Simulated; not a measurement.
# ReO6Zr2Zn, a composed functional: a self-consistent calculation at fixed positions

Program: an electronic-structure code (development build), plane waves with its own PAW datasets. The cell is a known structure type with other elements put in, at an estimated volume. It was generated, and needn't be a real material.

## Input

Lengths are in Å, energies in eV and positions fractional. Keys for the starting density, mixing and convergence are left out.

```yaml
crystal:
  lattice:
    - [0.0, 5.193897, 0.0]
    - [5.193897, 0.0, 0.0]
    - [2.596948, 2.596948, -3.726692]
  atoms:
    - { symbol: Re, position: [0.5, 0.5, 0.0] }
    - { symbol: O, position: [0.257, 0.257, 0.486] }
    - { symbol: O, position: [0.743, 0.743, 0.514] }
    - { symbol: O, position: [0.2238, 0.2934, 0.0] }
    - { symbol: O, position: [0.2934, 0.7762, 0.0] }
    - { symbol: O, position: [0.7762, 0.7066, 0.0] }
    - { symbol: O, position: [0.7066, 0.2238, 0.0] }
    - { symbol: Zr, position: [0.75, 0.25, 0.5] }
    - { symbol: Zr, position: [0.25, 0.75, 0.5] }
    - { symbol: Zn, position: [0.0, 0.0, 0.0] }
kpoints:
  mp_grid: { grid: [4, 4, 5], shift: [0.0, 0.0, 0.0] }
magnetization:
  spin_polarized: false
scf:
  occupations: { method: fermi_dirac }
  lower_state_search: "off"
hamiltonian:
  pseudopotentials: { kind: paw }
  xc: { exchange: r2scan, correlation: pbe }
basis:
  ecutwfc: 500
```

## Result

- Free energy: -26004.0212 eV per cell, -2600.4021 eV per atom (its zero depends on the PAW datasets)
- Energy extrapolated to zero smearing: -26003.9418 eV per cell
- Valence electrons: 87
- k-points at the start of the run: 42
- Spin: not polarised

Electrons near each atom are the smooth valence density's integral over a sphere (radii in Å: Re 1.40, O 0.95, Zr 1.40, Zn 1.40). The spheres may overlap, only waves up to 11 Å⁻¹ are summed, and the values aren't ionic charges.

| Atom | Electrons |
|---|---|
| Re 1 | 16.65 |
| O 2 | 5.94 |
| O 3 | 5.94 |
| O 4 | 5.97 |
| O 5 | 5.97 |
| O 6 | 5.97 |
| O 7 | 5.97 |
| Zr 8 | 9.81 |
| Zr 9 | 9.81 |
| Zn 10 | 12.94 |

Long-wave Fourier components of the smooth valence density, as its integral over the cell times exp(-iG·r), in electrons:

| h k l | d, Å | Re | Im |
|---|---|---|---|
| 0 1 0 | 4.261 | -2.49 | 0.00 |
| 1 0 0 | 4.261 | -2.49 | 0.00 |
| 0 1 1 | 4.261 | -2.49 | 0.00 |
| 1 0 1 | 4.261 | -2.49 | 0.00 |
| 0 0 1 | 3.727 | 14.7 | 0.00 |
| 1 1 1 | 3.673 | 13.9 | 0.00 |
| 1 -1 0 | 3.673 | 13.9 | 0.00 |
| 1 1 0 | 2.616 | 15.9 | 0.00 |
| 1 1 2 | 2.616 | 15.9 | 0.00 |
| 1 -1 1 | 2.616 | 15.9 | 0.00 |
| 1 -1 -1 | 2.616 | 15.9 | 0.00 |
| 0 2 1 | 2.597 | 18.0 | 0.00 |
| 2 0 1 | 2.597 | 18.0 | 0.00 |
| 0 1 2 | 2.241 | 1.62 | 0.00 |

This state isn't known to be the ground state.
